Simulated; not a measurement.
# Zn4Pt2Si2I2Y2, r2SCAN: a self-consistent calculation at fixed positions

Program: an electronic-structure code (development build), plane waves with its own PAW datasets. The cell is a stack of two films. It was generated, and needn't be a real material.

## Input

Lengths are in Å, energies in eV and positions fractional. Keys for the starting density, mixing and convergence are left out.

```yaml
crystal:
  lattice:
    - [4.362956, 0.142548, 0.057172]
    - [2.304927, 3.876748, -0.021331]
    - [0.220372, -0.222172, 16.813961]
  atoms:
    - { symbol: Zn, position: [0.743899, 0.545865, 0.137669] }
    - { symbol: Zn, position: [0.918157, 0.929178, 0.346803] }
    - { symbol: Zn, position: [0.70723, 0.591069, 0.27925] }
    - { symbol: Zn, position: [0.109996, 0.845589, 0.040477] }
    - { symbol: Pt, position: [0.740278, 0.518586, 0.434073] }
    - { symbol: Pt, position: [0.040063, 0.843932, 0.210833] }
    - { symbol: Si, position: [0.420334, 0.108646, 0.45914] }
    - { symbol: Si, position: [0.425441, 0.149428, 0.209525] }
    - { symbol: I, position: [0.494905, 0.463324, 0.691869] }
    - { symbol: I, position: [0.6979, 0.913248, 0.916364] }
    - { symbol: "Y", position: [0.781714, 0.864469, 0.568369] }
    - { symbol: "Y", position: [0.122257, 0.199877, 0.80933] }
kpoints:
  mp_grid: { grid: [5, 5, 1], shift: [0.5, 0.0, 0.0] }
magnetization:
  spin_polarized: false
scf:
  occupations: { method: fermi_dirac, width: 0.0154 }
  lower_state_search: "off"
hamiltonian:
  pseudopotentials: { kind: paw }
  xc: r2scan
basis:
  ecutwfc: 500
```

## Result

- Free energy: -62431.2273 eV per cell, -5202.6023 eV per atom (its zero depends on the PAW datasets)
- Energy extrapolated to zero smearing: -62431.2248 eV per cell
- Valence electrons: 148
- k-points at the start of the run: 13
- Spin: not polarised

Electrons near each atom are the smooth valence density's integral over a sphere (radii in Å: Zn 1.40, Pt 1.40, Si 1.40, I 1.40, Y 1.40). The spheres may overlap, only waves up to 11 Å⁻¹ are summed, and the values aren't ionic charges.

| Atom | Electrons |
|---|---|
| Zn 1 | 11.29 |
| Zn 2 | 11.46 |
| Zn 3 | 11.55 |
| Zn 4 | 10.98 |
| Pt 5 | 17.15 |
| Pt 6 | 17.31 |
| Si 7 | 3.72 |
| Si 8 | 3.52 |
| I 9 | 15.19 |
| I 10 | 15.16 |
| Y 11 | 9.05 |
| Y 12 | 8.88 |

Long-wave Fourier components of the smooth valence density, as its integral over the cell times exp(-iG·r), in electrons:

| h k l | d, Å | Re | Im |
|---|---|---|---|
| 0 0 1 | 16.805 | -1.81 | -24.1 |
| 0 0 2 | 8.402 | -14.4 | 4.88 |
| 0 0 3 | 5.602 | -2.32 | 2.47 |
| 0 0 4 | 4.201 | -1.04 | 19.8 |
| 1 1 0 | 3.890 | 10.3 | -0.87 |
| 0 1 0 | 3.798 | -1.45 | 31.6 |
| 1 1 1 | 3.798 | -8.63 | -1.20 |
| 1 1 -1 | 3.781 | 7.94 | 13.8 |
| 0 1 -1 | 3.727 | -6.85 | 6.41 |
| 0 1 1 | 3.683 | 42.6 | 8.69 |
| 1 0 0 | 3.675 | 11.3 | 37.7 |
| 1 0 1 | 3.618 | 24.2 | -36.8 |
| 1 0 -1 | 3.563 | -6.84 | 10.2 |
| 1 1 2 | 3.544 | -8.26 | -15.4 |

This state isn't known to be the ground state.
